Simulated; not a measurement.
# Cl2N2Yb2, r2SCAN: a self-consistent calculation at fixed positions

Program: an electronic-structure code (development build), plane waves with its own PAW datasets. The cell is a known structure type with other elements put in, at an estimated volume. It was generated, and needn't be a real material.

## Input

Lengths are in Å, energies in eV and positions fractional. Keys for the starting density, mixing and convergence are left out.

```yaml
crystal:
  lattice:
    - [4.123988, 0.0, 0.0]
    - [0.0, 3.412739, 0.0]
    - [0.0, 0.0, 8.173604]
  atoms:
    - { symbol: Cl, position: [0.0, 0.0, 0.33] }
    - { symbol: Cl, position: [0.5, 0.5, 0.67] }
    - { symbol: "N", position: [0.0, 0.0, 0.95] }
    - { symbol: "N", position: [0.5, 0.5, 0.05] }
    - { symbol: Yb, position: [0.0, 0.5, 0.1] }
    - { symbol: Yb, position: [0.5, 0.0, 0.9] }
kpoints:
  mp_grid: { grid: [5, 5, 3], shift: [0.0, 0.0, 0.5] }
magnetization:
  spin_polarized: false
scf:
  occupations: { method: cold, width: 0.0918 }
  lower_state_search: standard
hamiltonian:
  pseudopotentials: { kind: paw }
  xc: r2scan
basis:
  ecutwfc: 500
```

## Result

- Free energy: -30554.2781 eV per cell, -5092.3797 eV per atom (its zero depends on the PAW datasets)
- Energy extrapolated to zero smearing: -30554.2774 eV per cell
- Valence electrons: 72
- k-points at the start of the run: 18
- Spin: not polarised

Electrons near each atom are the smooth valence density's integral over a sphere (radii in Å: Cl 1.28, N 1.02, Yb 1.40). The spheres may overlap, only waves up to 11 Å⁻¹ are summed, and the values aren't ionic charges.

| Atom | Electrons |
|---|---|
| Cl 1 | 6.25 |
| Cl 2 | 6.25 |
| N 3 | 4.99 |
| N 4 | 4.99 |
| Yb 5 | 22.73 |
| Yb 6 | 22.73 |

Long-wave Fourier components of the smooth valence density, as its integral over the cell times exp(-iG·r), in electrons:

| h k l | d, Å | Re | Im |
|---|---|---|---|
| 0 0 1 | 8.174 | 39.2 | 0.00 |
| 0 0 2 | 4.087 | 13.3 | 0.00 |
| 1 0 1 | 3.682 | 0.00 | -26.7 |
| 1 0 -1 | 3.682 | 0.00 | 26.7 |
| 0 1 1 | 3.149 | 0.00 | 15.3 |
| 0 1 -1 | 3.149 | 0.00 | -15.3 |
| 1 0 2 | 2.903 | 0.00 | -21.0 |
| 1 0 -2 | 2.903 | 0.00 | 21.0 |
| 0 0 3 | 2.724 | 0.41 | 0.00 |
| 1 1 0 | 2.629 | -18.2 | 0.00 |
| 1 -1 0 | 2.629 | -18.2 | 0.00 |
| 0 1 2 | 2.619 | 0.00 | 36.7 |
| 0 1 -2 | 2.619 | 0.00 | -36.7 |
| 1 1 1 | 2.503 | -20.2 | 0.00 |

This state isn't known to be the ground state.
